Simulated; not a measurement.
# Be, PBE: a self-consistent calculation at fixed positions

Program: an electronic-structure code (development build), plane waves with its own PAW datasets. The cell is a known structure type with other elements put in, at an estimated volume. It was generated, and needn't be a real material.

## Input

Lengths are in Å, energies in eV and positions fractional. Keys for the starting density, mixing and convergence are left out.

```yaml
crystal:
  lattice:
    - [-1.282834, 1.282834, 1.282834]
    - [1.282834, -1.282834, 1.282834]
    - [1.282834, 1.282834, -1.282834]
  atoms:
    - { symbol: Be, position: [0.0, 0.0, 0.0] }
kpoints:
  mp_grid: { grid: [10, 10, 10], shift: [0.5, 0.5, 0.5] }
magnetization:
  spin_polarized: false
scf:
  occupations: { method: methfessel_paxton, width: 0.1224 }
  lower_state_search: "off"
hamiltonian:
  pseudopotentials: { kind: paw }
  xc: pbe
basis:
  ecutwfc: 420
```

## Result

- Free energy: -92.6520 eV per cell, -92.6520 eV per atom (its zero depends on the PAW datasets)
- Energy extrapolated to zero smearing: -92.6518 eV per cell
- Valence electrons: 2
- k-points at the start of the run: 44
- Spin: not polarised

Electrons near each atom are the smooth valence density's integral over a sphere (radii in Å: Be 1.31). The spheres may overlap, only waves up to 11 Å⁻¹ are summed, and the values aren't ionic charges.

| Atom | Electrons |
|---|---|
| Be 1 | 2.23 |

Long-wave Fourier components of the smooth valence density, as its integral over the cell times exp(-iG·r), in electrons:

| h k l | d, Å | Re | Im |
|---|---|---|---|
| 0 0 1 | 1.814 | -0.03 | 0.00 |
| 0 1 0 | 1.814 | -0.03 | 0.00 |
| 0 1 -1 | 1.814 | -0.03 | 0.00 |
| 1 0 0 | 1.814 | -0.03 | 0.00 |
| 1 0 -1 | 1.814 | -0.03 | 0.00 |
| 1 -1 0 | 1.814 | -0.03 | 0.00 |
| 1 1 -1 | 1.283 | -0.04 | 0.00 |
| 1 -1 1 | 1.283 | -0.04 | 0.00 |
| 1 -1 -1 | 1.283 | -0.04 | 0.00 |
| 0 2 -1 | 1.047 | -0.02 | 0.00 |
| 1 1 0 | 1.047 | -0.02 | 0.00 |
| 1 1 -2 | 1.047 | -0.02 | 0.00 |
| 2 0 -1 | 1.047 | -0.02 | 0.00 |
| 0 1 1 | 1.047 | -0.02 | 0.00 |

This state isn't known to be the ground state.
